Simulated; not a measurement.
# Ge2V6, PBE with spin-orbit coupling: a self-consistent calculation at fixed positions

Program: an electronic-structure code (development build), plane waves with its own PAW datasets. The cell matches entry 1538974 of the Crystallography Open Database, at 1.038 times its volume per atom.

## Input

Lengths are in Å, energies in eV and positions fractional. Keys for the starting density, mixing and convergence are left out.

```yaml
crystal:
  lattice:
    - [4.83493047, 0.0, 0.0]
    - [0.0, 4.83493047, 0.0]
    - [0.0, 0.0, 4.83493047]
  atoms:
    - { symbol: Ge, position: [0.0, 0.0, 0.0] }
    - { symbol: Ge, position: [0.5, 0.5, 0.5] }
    - { symbol: V, position: [0.25, 0.0, 0.5], spin: 2, spin_axis: [0.0, 0.0, 1.0] }
    - { symbol: V, position: [0.5, 0.75, 0.0], spin: 2, spin_axis: [0.0, 0.0, 1.0] }
    - { symbol: V, position: [0.75, 0.0, 0.5], spin: 2, spin_axis: [0.0, 0.0, 1.0] }
    - { symbol: V, position: [0.5, 0.25, 0.0], spin: 2, spin_axis: [0.0, 0.0, 1.0] }
    - { symbol: V, position: [0.0, 0.5, 0.75], spin: 2, spin_axis: [0.0, 0.0, 1.0] }
    - { symbol: V, position: [0.0, 0.5, 0.25], spin: 2, spin_axis: [0.0, 0.0, 1.0] }
kpoints:
  mp_grid: { grid: [4, 4, 4], shift: [0.5, 0.5, 0.5] }
magnetization:
  noncollinear: true
  spin_orbit: true
scf:
  occupations: { method: methfessel_paxton, width: 0.2113 }
hamiltonian:
  pseudopotentials: { kind: paw_fr }
  xc: pbe
basis:
  ecutwfc: 420
```

## Result

- Free energy: -26067.7513 eV per cell, -3258.4689 eV per atom (its zero depends on the PAW datasets)
- Energy extrapolated to zero smearing: -26067.7380 eV per cell
- Valence electrons: 106
- k-points at the start of the run: 6
- Spin: spinor wavefunctions, with every site's spin moment under 0.01 μB

Electrons near each atom are the smooth valence density's integral over a sphere (radii in Å: Ge 1.40, V 1.40). The spheres may overlap, only waves up to 11 Å⁻¹ are summed, and the values aren't ionic charges.

| Atom | Electrons |
|---|---|
| Ge 1 | 13.30 |
| Ge 2 | 13.30 |
| V 3 | 12.45 |
| V 4 | 12.45 |
| V 5 | 12.45 |
| V 6 | 12.45 |
| V 7 | 12.45 |
| V 8 | 12.45 |

Long-wave Fourier components of the smooth valence density, as its integral over the cell times exp(-iG·r), in electrons:

| h k l | d, Å | Re | Im |
|---|---|---|---|
| 0 1 1 | 3.419 | 2.46 | 0.00 |
| 0 1 -1 | 3.419 | 2.46 | 0.00 |
| 1 0 1 | 3.419 | 2.46 | 0.00 |
| 1 0 -1 | 3.419 | 2.46 | 0.00 |
| 1 1 0 | 3.419 | 2.46 | 0.00 |
| 1 -1 0 | 3.419 | 2.46 | 0.00 |
| 0 0 2 | 2.417 | 30.9 | 0.00 |
| 0 2 0 | 2.417 | 30.9 | 0.00 |
| 2 0 0 | 2.417 | 30.9 | 0.00 |
| 0 1 2 | 2.162 | 24.7 | 0.00 |
| 0 1 -2 | 2.162 | 24.7 | 0.00 |
| 0 2 1 | 2.162 | -24.7 | 0.00 |
| 0 2 -1 | 2.162 | -24.7 | 0.00 |
| 1 0 2 | 2.162 | -24.7 | 0.00 |

This state isn't known to be the ground state.
